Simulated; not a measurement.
# HfGa3, r2SCAN: a self-consistent calculation at fixed positions

Program: an electronic-structure code (development build), plane waves with its own PAW datasets. The cell is strained, with displaced atoms. It was generated, and needn't be a real material.

## Input

Lengths are in Å, energies in eV and positions fractional. Keys for the starting density, mixing and convergence are left out.

```yaml
crystal:
  lattice:
    - [0.008139, 3.844565, -0.013207]
    - [3.819391, 0.008139, -0.052922]
    - [1.975347, 1.941719, -4.490396]
  atoms:
    - { symbol: Hf, position: [0.014555, 0.992594, 0.982499] }
    - { symbol: Ga, position: [0.515456, 0.497249, 0.004] }
    - { symbol: Ga, position: [0.748345, 0.237159, 0.517587] }
    - { symbol: Ga, position: [0.236156, 0.769565, 0.509735] }
kpoints:
  mp_grid: { grid: [5, 5, 4], shift: [0.0, 0.5, 0.5] }
magnetization:
  spin_polarized: false
scf:
  occupations: { method: fermi_dirac }
  lower_state_search: "off"
hamiltonian:
  pseudopotentials: { kind: paw }
  xc: r2scan
basis:
  ecutwfc: 500
```

## Result

- Free energy: -27105.3362 eV per cell, -6776.3340 eV per atom (its zero depends on the PAW datasets)
- Energy extrapolated to zero smearing: -27105.3223 eV per cell
- Valence electrons: 65
- k-points at the start of the run: 50
- Spin: not polarised

Electrons near each atom are the smooth valence density's integral over a sphere (radii in Å: Hf 1.40, Ga 1.40). The spheres may overlap, only waves up to 11 Å⁻¹ are summed, and the values aren't ionic charges.

| Atom | Electrons |
|---|---|
| Hf 1 | 24.14 |
| Ga 2 | 12.28 |
| Ga 3 | 12.21 |
| Ga 4 | 12.20 |

Long-wave Fourier components of the smooth valence density, as its integral over the cell times exp(-iG·r), in electrons:

| h k l | d, Å | Re | Im |
|---|---|---|---|
| 0 0 1 | 4.456 | 10.4 | 3.93 |
| 0 1 1 | 3.545 | 7.57 | 3.27 |
| 1 0 1 | 3.539 | 8.15 | 1.62 |
| 1 0 0 | 3.521 | 10.0 | -0.77 |
| 0 1 0 | 3.475 | 11.2 | 0.68 |
| 1 1 1 | 2.715 | 7.53 | 1.16 |
| 1 -1 0 | 2.704 | 7.54 | -4.39 |
| 0 1 2 | 2.377 | 6.85 | 3.90 |
| 1 0 2 | 2.358 | 7.82 | 2.84 |
| 1 1 2 | 2.344 | 37.2 | -0.77 |
| 1 0 -1 | 2.343 | 5.96 | -2.32 |
| 1 -1 -1 | 2.327 | 36.6 | -1.77 |
| 0 1 -1 | 2.314 | 4.35 | -1.36 |
| 1 -1 1 | 2.296 | 36.7 | -1.69 |

This state isn't known to be the ground state.
